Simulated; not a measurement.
# O5Mo5Bi, a composed functional +U: a self-consistent calculation at fixed positions

Program: an electronic-structure code (development build), plane waves with its own PAW datasets. The cell is a known structure type with other elements put in, at an estimated volume. It was generated, and needn't be a real material.

## Input

Lengths are in Å, energies in eV and positions fractional. Keys for the starting density, mixing and convergence are left out.

```yaml
crystal:
  lattice:
    - [0.0, 4.362862, 0.0]
    - [5.240062, -2.181431, 0.0]
    - [2.084813, 0.0, -5.890579]
  atoms:
    - { symbol: O, position: [0.501, 0.002, 0.929] }
    - { symbol: O, position: [0.833, 0.666, 0.307] }
    - { symbol: Mo, position: [0.287, 0.574, 0.337] }
    - { symbol: Bi, position: [0.0, 0.0, 0.0] }
    - { symbol: Mo, position: [0.717, 0.434, 0.655] }
    - { symbol: O, position: [0.154, 0.308, 0.664] }
    - { symbol: Mo, position: [0.989, 0.978, 0.457] }
    - { symbol: Mo, position: [0.67, 0.34, 0.148] }
    - { symbol: O, position: [0.849, 0.698, 0.809] }
    - { symbol: O, position: [0.139, 0.278, 0.162] }
    - { symbol: Mo, position: [0.293, 0.586, 0.862] }
kpoints:
  mp_grid: { grid: [5, 4, 3], shift: [0.5, 0.0, 0.0] }
magnetization:
  spin_polarized: false
scf:
  occupations: { method: fermi_dirac }
  lower_state_search: "off"
hamiltonian:
  pseudopotentials: { kind: paw }
  xc: { exchange: b88, correlation: lda }
  hubbard:
    projectors: all-electron-ortho-atomic
    sites: [{ species: Mo, l: d, u_eff: 0.97 }]
basis:
  ecutwfc: 420
```

## Result

- Free energy: -40490.8914 eV per cell, -3680.9901 eV per atom (its zero depends on the PAW datasets)
- Energy extrapolated to zero smearing: -40490.7576 eV per cell
- Valence electrons: 115
- k-points at the start of the run: 31
- Spin: not polarised

Electrons near each atom are the smooth valence density's integral over a sphere (radii in Å: O 0.95, Mo 1.40, Bi 1.40). The spheres may overlap, only waves up to 11 Å⁻¹ are summed, and the values aren't ionic charges.

| Atom | Electrons |
|---|---|
| O 1 | 5.73 |
| O 2 | 5.87 |
| Mo 3 | 12.83 |
| Bi 4 | 13.27 |
| Mo 5 | 13.04 |
| O 6 | 5.81 |
| Mo 7 | 12.88 |
| Mo 8 | 12.79 |
| O 9 | 5.85 |
| O 10 | 6.00 |
| Mo 11 | 12.95 |

Eigenvalues of the Hubbard occupation matrices (for one spin):

- Mo 3 4d: 0.32 0.35 0.60 0.65 0.65
- Mo 5 4d: 0.37 0.38 0.54 0.56 0.64
- Mo 7 4d: 0.25 0.43 0.57 0.62 0.76
- Mo 8 4d: 0.24 0.40 0.61 0.70 0.71
- Mo 11 4d: 0.32 0.36 0.58 0.65 0.67

Long-wave Fourier components of the smooth valence density, as its integral over the cell times exp(-iG·r), in electrons:

| h k l | d, Å | Re | Im |
|---|---|---|---|
| 0 0 1 | 5.891 | 7.91 | -1.54 |
| 0 1 0 | 4.940 | -14.7 | -2.23 |
| 0 1 1 | 4.619 | 3.47 | -6.24 |
| 1 0 0 | 3.991 | 14.6 | 0.34 |
| 1 -1 0 | 3.991 | 14.6 | -0.34 |
| 1 0 1 | 3.533 | -6.52 | -4.23 |
| 1 -1 -1 | 3.533 | -6.52 | 4.23 |
| 0 1 -1 | 3.284 | 9.37 | -0.64 |
| 1 0 -1 | 3.115 | -4.10 | 0.70 |
| 1 -1 1 | 3.115 | -4.10 | -0.70 |
| 0 1 2 | 3.010 | -0.28 | 4.72 |
| 0 0 2 | 2.945 | -3.05 | 5.52 |
| 1 1 1 | 2.681 | 3.33 | -4.24 |
| 1 -2 -1 | 2.681 | 3.33 | 4.24 |

This state isn't known to be the ground state.
